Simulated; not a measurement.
# In2Sb4S8Br2, r2SCAN: a self-consistent calculation at fixed positions

Program: an electronic-structure code (development build), plane waves with its own PAW datasets. The cell is a crystal's, with a point defect. It was generated, and needn't be a real material.

## Input

Lengths are in Å, energies in eV and positions fractional. Keys for the starting density, mixing and convergence are left out.

```yaml
crystal:
  lattice:
    - [0.02748, 3.878139, 0.019752]
    - [10.12482, -1.867377, 0.037618]
    - [-4.468604, 1.855688, -10.177866]
  atoms:
    - { symbol: In, position: [0.327531, 0.10744, 0.435814] }
    - { symbol: In, position: [0.682656, 0.892129, 0.560507] }
    - { symbol: Sb, position: [0.058996, 0.305052, 0.218002] }
    - { symbol: S, position: [0.953081, 0.684613, 0.766041] }
    - { symbol: Sb, position: [0.742046, 0.327779, 0.908434] }
    - { symbol: Sb, position: [0.318299, 0.68405, 0.093392] }
    - { symbol: S, position: [0.206157, 0.06791, 0.650393] }
    - { symbol: S, position: [0.844384, 0.913143, 0.356428] }
    - { symbol: S, position: [0.320674, 0.495848, 0.860001] }
    - { symbol: S, position: [0.664797, 0.494613, 0.133942] }
    - { symbol: Sb, position: [0.122055, 0.180706, 0.966276] }
    - { symbol: S, position: [0.872192, 0.829352, 0.04194] }
    - { symbol: S, position: [0.506945, 0.161943, 0.22484] }
    - { symbol: S, position: [0.468301, 0.855764, 0.779502] }
    - { symbol: Br, position: [0.927178, 0.323516, 0.526031] }
    - { symbol: Br, position: [0.138053, 0.671165, 0.45063] }
kpoints:
  mp_grid: { grid: [5, 2, 2], shift: [0.0, 0.0, 0.0] }
magnetization:
  spin_polarized: false
scf:
  occupations: { method: fermi_dirac, width: 0.0131 }
  lower_state_search: "off"
hamiltonian:
  pseudopotentials: { kind: paw }
  xc: r2scan
basis:
  ecutwfc: 500
```

## Result

- Free energy: -50053.8139 eV per cell, -3128.3634 eV per atom (its zero depends on the PAW datasets)
- Energy extrapolated to zero smearing: -50053.8094 eV per cell
- Valence electrons: 148
- k-points at the start of the run: 12
- Spin: not polarised

Electrons near each atom are the smooth valence density's integral over a sphere (radii in Å: In 1.40, Sb 1.40, S 1.32, Br 1.40). The spheres may overlap, only waves up to 11 Å⁻¹ are summed, and the values aren't ionic charges.

| Atom | Electrons |
|---|---|
| In 1 | 11.37 |
| In 2 | 11.48 |
| Sb 3 | 13.18 |
| S 4 | 4.84 |
| Sb 5 | 13.20 |
| Sb 6 | 12.92 |
| S 7 | 5.37 |
| S 8 | 5.40 |
| S 9 | 5.22 |
| S 10 | 5.34 |
| Sb 11 | 13.33 |
| S 12 | 5.12 |
| S 13 | 5.43 |
| S 14 | 5.02 |
| Br 15 | 6.09 |
| Br 16 | 6.08 |

Long-wave Fourier components of the smooth valence density, as its integral over the cell times exp(-iG·r), in electrons:

| h k l | d, Å | Re | Im |
|---|---|---|---|
| 0 0 1 | 10.166 | 13.4 | -7.84 |
| 0 1 0 | 9.261 | 7.34 | -15.7 |
| 0 1 -1 | 8.876 | -18.5 | -13.4 |
| 0 1 1 | 5.775 | -30.6 | -5.97 |
| 0 1 -2 | 5.499 | -10.2 | -1.59 |
| 0 0 2 | 5.083 | 20.7 | 0.79 |
| 0 2 -1 | 5.062 | -11.9 | -11.2 |
| 0 2 0 | 4.630 | -26.5 | 1.27 |
| 0 2 -2 | 4.438 | -5.41 | -8.71 |
| 0 1 2 | 3.845 | 26.4 | 1.19 |
| 1 0 0 | 3.802 | 9.31 | -8.85 |
| 1 -1 1 | 3.775 | 6.87 | 4.49 |
| 0 1 -3 | 3.706 | -21.3 | 0.30 |
| 0 2 1 | 3.686 | -25.1 | 3.81 |

This state isn't known to be the ground state.
